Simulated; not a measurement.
# ThBa2Cu2S5, PBE: a self-consistent calculation at fixed positions

Program: an electronic-structure code (development build), plane waves with its own PAW datasets. The cell matches entry 1562707 of the Crystallography Open Database, at 0.992 times its volume per atom.

## Input

Lengths are in Å, energies in eV and positions fractional. Keys for the starting density, mixing and convergence are left out.

```yaml
crystal:
  lattice:
    - [0.0, 4.105462, 0.0]
    - [6.763605, -2.052731, 0.0]
    - [-2.689093, 2.052731, -8.394478]
  atoms:
    - { symbol: Th, position: [0.0, 0.0, 0.0] }
    - { symbol: Ba, position: [0.17549, 0.65858, 0.3076] }
    - { symbol: Ba, position: [0.82451, 0.34142, 0.6924] }
    - { symbol: Cu, position: [0.55513, 0.81054, 0.70028] }
    - { symbol: Cu, position: [0.44487, 0.18946, 0.29972] }
    - { symbol: S, position: [0.14893, 0.9839, 0.68604] }
    - { symbol: S, position: [0.85107, 0.0161, 0.31396] }
    - { symbol: S, position: [0.38445, 0.70392, 0.93502] }
    - { symbol: S, position: [0.61555, 0.29608, 0.06498] }
    - { symbol: S, position: [0.5, 0.5, 0.5] }
kpoints:
  mp_grid: { grid: [5, 3, 2], shift: [0.0, 0.0, 0.5] }
magnetization:
  spin_polarized: false
scf:
  occupations: { method: fermi_dirac }
  lower_state_search: "off"
hamiltonian:
  pseudopotentials: { kind: paw }
  xc: pbe
basis:
  ecutwfc: 420
```

## Result

- Free energy: -42909.1826 eV per cell, -4290.9183 eV per atom (its zero depends on the PAW datasets)
- Energy extrapolated to zero smearing: -42909.1819 eV per cell
- Valence electrons: 100
- k-points at the start of the run: 15
- Spin: not polarised

Electrons near each atom are the smooth valence density's integral over a sphere (radii in Å: Th 1.40, Ba 1.40, Cu 1.40, S 1.32). The spheres may overlap, only waves up to 11 Å⁻¹ are summed, and the values aren't ionic charges.

| Atom | Electrons |
|---|---|
| Th 1 | 8.62 |
| Ba 2 | 7.38 |
| Ba 3 | 7.38 |
| Cu 4 | 18.68 |
| Cu 5 | 18.68 |
| S 6 | 5.44 |
| S 7 | 5.44 |
| S 8 | 5.42 |
| S 9 | 5.42 |
| S 10 | 5.51 |

Long-wave Fourier components of the smooth valence density, as the integral over the cell of the density times exp(-iG·r), in electrons:

| h k l | d, Å | Re | Im |
|---|---|---|---|
| 0 0 1 | 8.395 | -6.86 | 0.00 |
| 0 1 0 | 6.441 | 16.1 | 0.00 |
| 0 1 -1 | 6.085 | 30.5 | 0.00 |
| 0 1 1 | 4.491 | -20.0 | 0.00 |
| 0 0 2 | 4.197 | -24.3 | 0.00 |
| 0 1 -2 | 4.142 | -17.0 | 0.00 |
| 1 0 0 | 3.890 | -24.8 | 0.00 |
| 1 -1 1 | 3.890 | -24.8 | 0.00 |
| 1 0 1 | 3.734 | -0.80 | 0.00 |
| 1 -1 0 | 3.734 | -0.80 | 0.00 |
| 0 2 -1 | 3.370 | 29.1 | 0.00 |
| 1 0 -1 | 3.355 | 19.9 | 0.00 |
| 1 -1 2 | 3.355 | 19.9 | 0.00 |
| 0 2 0 | 3.221 | -16.5 | 0.00 |

This state isn't known to be the ground state.
